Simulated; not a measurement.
# NiO2H2, HSE06: a self-consistent calculation at fixed positions

Program: an electronic-structure code (development build), plane waves with its own PAW datasets. The cell is strained, with displaced atoms. It was generated, and needn't be a real material.

## Input

Lengths are in Å, energies in eV and positions fractional. Keys for the starting density, mixing and convergence are left out.

```yaml
crystal:
  lattice:
    - [3.131927, -0.014125, 0.002355]
    - [-1.578196, 2.749304, 0.014565]
    - [0.003468, 0.026776, 4.596946]
  atoms:
    - { symbol: Ni, position: [0.004284, 0.020304, 0.003575], spin: 2.0 }
    - { symbol: O, position: [0.352891, 0.687877, 0.209755] }
    - { symbol: O, position: [0.664978, 0.337896, 0.790873] }
    - { symbol: H, position: [0.302297, 0.636712, 0.463591] }
    - { symbol: H, position: [0.656705, 0.324899, 0.543103] }
kpoints:
  mp_grid: { grid: [3, 3, 2], shift: [0, 0, 0] }
magnetization:
  spin_polarized: true
scf:
  occupations: { method: cold, width: 0.0281 }
hamiltonian:
  pseudopotentials: { kind: paw }
  xc: hse06
basis:
  ecutwfc: 420
```

## Result

The hybrid ran on the mesh above. Its free energy and density were then corrected to a 7×7×4 mesh, by adding the change that a PBE run showed between the two meshes.

- Free energy: -7003.6551 eV per cell, -1400.7310 eV per atom (its zero depends on the PAW datasets)
- Valence electrons: 32
- k-points at the start of the run: 10
- Spin: collinear
- Total spin moment of the cell: about 2.0 μB

Electrons near each atom are the smooth valence density's integral over a sphere (radii in Å: Ni 1.38, O 0.95, H 0.66). The spheres may overlap, only waves up to 11 Å⁻¹ are summed, and the values aren't ionic charges. The spin moments are the program's own, from other spheres that don't overlap.

| Atom | Electrons | Spin moment, μB |
|---|---|---|
| Ni 1 | 17.71 | 1.71 |
| O 2 | 5.75 | 0.08 |
| O 3 | 5.76 | 0.08 |
| H 4 | 0.67 | 0.00 |
| H 5 | 0.71 | 0.00 |

Long-wave Fourier components of the smooth valence density, as its integral over the cell times exp(-iG·r), in electrons:

| h k l | d, Å | Re | Im |
|---|---|---|---|
| 0 0 1 | 4.597 | 16.9 | -0.32 |
| 0 1 0 | 2.742 | 8.48 | -1.39 |
| 1 -1 0 | 2.730 | 8.26 | 1.18 |
| 1 0 0 | 2.709 | 7.79 | -0.13 |
| 0 1 1 | 2.367 | 17.8 | -2.18 |
| 1 -1 -1 | 2.352 | 4.80 | 1.28 |
| 0 1 -1 | 2.343 | 4.81 | -0.65 |
| 1 -1 1 | 2.343 | 17.6 | 1.03 |
| 1 0 1 | 2.341 | 5.02 | -0.18 |
| 1 0 -1 | 2.327 | 17.1 | -0.25 |
| 0 0 2 | 2.298 | 5.85 | -0.52 |
| 0 1 2 | 1.772 | 12.9 | -2.00 |
| 1 -1 -2 | 1.762 | 9.35 | 1.37 |
| 1 0 2 | 1.759 | 9.85 | -0.70 |

This state isn't known to be the ground state.
